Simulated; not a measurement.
# O2Sm2Te, PBE +U: a self-consistent calculation at fixed positions

Program: an electronic-structure code (development build), plane waves with its own PAW datasets. The cell is disordered. It was generated, and needn't be a real material.

## Input

Lengths are in Å, energies in eV and positions fractional. Keys for the starting density, mixing and convergence are left out.

```yaml
crystal:
  lattice:
    - [5.441965, 0.092149, -0.437565]
    - [-0.083324, 3.389478, 0.53216]
    - [-0.352, 0.412784, 6.192256]
  atoms:
    - { symbol: O, position: [0.449557, 0.464324, 0.163872] }
    - { symbol: O, position: [0.966055, 0.164535, 0.265855] }
    - { symbol: Sm, position: [0.65004, 0.045812, 0.885126] }
    - { symbol: Sm, position: [0.111854, 0.541269, 0.598178] }
    - { symbol: Te, position: [0.585392, 0.875681, 0.398822] }
kpoints:
  mp_grid: { grid: [4, 5, 3], shift: [0.0, 0.0, 0.5] }
magnetization:
  spin_polarized: false
scf:
  occupations: { method: fermi_dirac }
hamiltonian:
  pseudopotentials: { kind: paw }
  xc: pbe
  hubbard:
    projectors: all-electron-ortho-atomic
    sites: [{ species: Sm, l: f, u_eff: 2.57 }]
basis:
  ecutwfc: 420
```

## Result

- Free energy: -24591.3893 eV per cell, -4918.2779 eV per atom (its zero depends on the PAW datasets)
- Energy extrapolated to zero smearing: -24591.2927 eV per cell
- Valence electrons: 60
- k-points at the start of the run: 31
- Spin: not polarised

Electrons near each atom are the smooth valence density's integral over a sphere (radii in Å: O 0.95, Sm 1.40, Te 1.40). The spheres may overlap, only waves up to 11 Å⁻¹ are summed, and the values aren't ionic charges.

| Atom | Electrons |
|---|---|
| O 1 | 5.50 |
| O 2 | 5.43 |
| Sm 3 | 13.73 |
| Sm 4 | 13.75 |
| Te 5 | 14.05 |

Eigenvalues of the Hubbard occupation matrices (for one spin):

- Sm 3 4f: 0.00 0.01 0.01 0.01 0.92 0.95 0.96
- Sm 4 4f: 0.01 0.01 0.01 0.01 0.93 0.95 0.95

Long-wave Fourier components of the smooth valence density, as its integral over the cell times exp(-iG·r), in electrons:

| h k l | d, Å | Re | Im |
|---|---|---|---|
| 0 0 1 | 6.007 | -9.59 | -2.21 |
| 1 0 0 | 5.410 | -8.89 | 8.27 |
| 1 0 -1 | 4.318 | -8.32 | 1.34 |
| 1 0 1 | 3.776 | -5.21 | 11.6 |
| 0 1 0 | 3.347 | 4.94 | 1.83 |
| 0 1 1 | 3.244 | 5.34 | -11.7 |
| 0 0 2 | 3.003 | 0.32 | 5.86 |
| 1 -1 -1 | 2.862 | 0.95 | 6.21 |
| 1 1 0 | 2.859 | -9.57 | 11.5 |
| 1 -1 0 | 2.833 | -10.6 | 21.6 |
| 1 0 -2 | 2.789 | 14.0 | 13.5 |
| 1 1 1 | 2.708 | -1.16 | -1.88 |
| 2 0 0 | 2.705 | 9.87 | -18.5 |
| 0 1 -1 | 2.683 | 5.08 | -6.63 |

This state isn't known to be the ground state.
